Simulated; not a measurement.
# As4Pa2, r2SCAN: a self-consistent calculation at fixed positions

Program: an electronic-structure code (development build), plane waves with its own PAW datasets. The cell matches entry 8000223 of the Crystallography Open Database, at 1.048 times its volume per atom.

## Input

Lengths are in Å, energies in eV and positions fractional. Keys for the starting density, mixing and convergence are left out.

```yaml
crystal:
  lattice:
    - [4.030864, 0.0, 0.0]
    - [0.0, 4.030864, 0.0]
    - [0.0, 0.0, 8.255754]
  atoms:
    - { symbol: As, position: [0.0, 0.5, 0.33] }
    - { symbol: As, position: [0.5, 0.0, 0.67] }
    - { symbol: As, position: [0.0, 0.0, 0.0] }
    - { symbol: As, position: [0.5, 0.5, 0.0] }
    - { symbol: Pa, position: [0.0, 0.5, 0.735] }
    - { symbol: Pa, position: [0.5, 0.0, 0.265] }
kpoints:
  mp_grid: { grid: [5, 5, 2], shift: [0.0, 0.0, 0.5] }
magnetization:
  spin_polarized: false
scf:
  occupations: { method: fermi_dirac, width: 0.0488 }
  lower_state_search: "off"
hamiltonian:
  pseudopotentials: { kind: paw }
  xc: r2scan
basis:
  ecutwfc: 500
```

## Result

- Free energy: -46779.4027 eV per cell, -7796.5671 eV per atom (its zero depends on the PAW datasets)
- Energy extrapolated to zero smearing: -46779.3932 eV per cell
- Valence electrons: 86
- k-points at the start of the run: 6
- Spin: not polarised

Electrons near each atom are the smooth valence density's integral over a sphere (radii in Å: As 1.40, Pa 1.40). The spheres may overlap, only waves up to 11 Å⁻¹ are summed, and the values aren't ionic charges.

| Atom | Electrons |
|---|---|
| As 1 | 14.28 |
| As 2 | 14.28 |
| As 3 | 14.16 |
| As 4 | 14.16 |
| Pa 5 | 9.64 |
| Pa 6 | 9.64 |

Long-wave Fourier components of the smooth valence density, as its integral over the cell times exp(-iG·r), in electrons:

| h k l | d, Å | Re | Im |
|---|---|---|---|
| 0 0 1 | 8.256 | 12.5 | 0.00 |
| 0 0 2 | 4.128 | -3.34 | 0.00 |
| 0 1 1 | 3.622 | 0.00 | 7.47 |
| 0 1 -1 | 3.622 | 0.00 | -7.47 |
| 1 0 1 | 3.622 | 0.00 | -7.47 |
| 1 0 -1 | 3.622 | 0.00 | 7.47 |
| 0 1 2 | 2.884 | 0.00 | -15.2 |
| 0 1 -2 | 2.884 | 0.00 | 15.2 |
| 1 0 2 | 2.884 | 0.00 | 15.2 |
| 1 0 -2 | 2.884 | 0.00 | -15.2 |
| 1 1 0 | 2.850 | -8.33 | 0.00 |
| 1 -1 0 | 2.850 | -8.33 | 0.00 |
| 0 0 3 | 2.752 | 39.9 | 0.00 |
| 1 1 1 | 2.694 | 28.3 | 0.00 |

This state isn't known to be the ground state.
